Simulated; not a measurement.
# IrCa2N2, r2SCAN: a self-consistent calculation at fixed positions

Program: an electronic-structure code (development build), plane waves with its own PAW datasets. The cell is a known structure type with other elements put in, at an estimated volume. It was generated, and needn't be a real material.

## Input

Lengths are in Å, energies in eV and positions fractional. Keys for the starting density, mixing and convergence are left out.

```yaml
crystal:
  lattice:
    - [0.0, 3.679172, 0.0]
    - [3.679172, 0.0, 0.0]
    - [1.839586, 1.839586, -6.280092]
  atoms:
    - { symbol: Ir, position: [0.0, 0.0, 0.0] }
    - { symbol: Ca, position: [0.34681, 0.34681, 0.30638] }
    - { symbol: Ca, position: [0.65319, 0.65319, 0.69362] }
    - { symbol: "N", position: [0.14331, 0.14331, 0.71338] }
    - { symbol: "N", position: [0.85669, 0.85669, 0.28662] }
kpoints:
  mp_grid: { grid: [5, 5, 3], shift: [0.0, 0.0, 0.5] }
magnetization:
  spin_polarized: false
scf:
  occupations: { method: fermi_dirac }
  lower_state_search: "off"
hamiltonian:
  pseudopotentials: { kind: paw }
  xc: r2scan
basis:
  ecutwfc: 500
```

## Result

- Free energy: -16365.5278 eV per cell, -3273.1056 eV per atom (its zero depends on the PAW datasets)
- Energy extrapolated to zero smearing: -16365.4852 eV per cell
- Valence electrons: 47
- k-points at the start of the run: 24
- Spin: not polarised

Electrons near each atom are the smooth valence density's integral over a sphere (radii in Å: Ir 1.40, Ca 1.40, N 1.02). The spheres may overlap, only waves up to 11 Å⁻¹ are summed, and the values aren't ionic charges.

| Atom | Electrons |
|---|---|
| Ir 1 | 16.68 |
| Ca 2 | 8.48 |
| Ca 3 | 8.48 |
| N 4 | 4.98 |
| N 5 | 4.98 |

Long-wave Fourier components of the smooth valence density, as its integral over the cell times exp(-iG·r), in electrons:

| h k l | d, Å | Re | Im |
|---|---|---|---|
| 0 0 1 | 6.280 | 7.00 | 0.00 |
| 0 1 0 | 3.531 | 8.88 | 0.00 |
| 0 1 1 | 3.531 | 8.88 | 0.00 |
| 1 0 0 | 3.531 | 8.88 | 0.00 |
| 1 0 1 | 3.531 | 8.88 | 0.00 |
| 0 0 2 | 3.140 | -4.69 | 0.00 |
| 0 1 2 | 2.764 | 13.4 | 0.00 |
| 0 1 -1 | 2.764 | 13.4 | 0.00 |
| 1 0 2 | 2.764 | 13.4 | 0.00 |
| 1 0 -1 | 2.764 | 13.4 | 0.00 |
| 1 1 1 | 2.602 | 24.2 | 0.00 |
| 1 -1 0 | 2.602 | 24.2 | 0.00 |
| 1 1 0 | 2.404 | 2.98 | 0.00 |
| 1 1 2 | 2.404 | 2.98 | 0.00 |

This state isn't known to be the ground state.
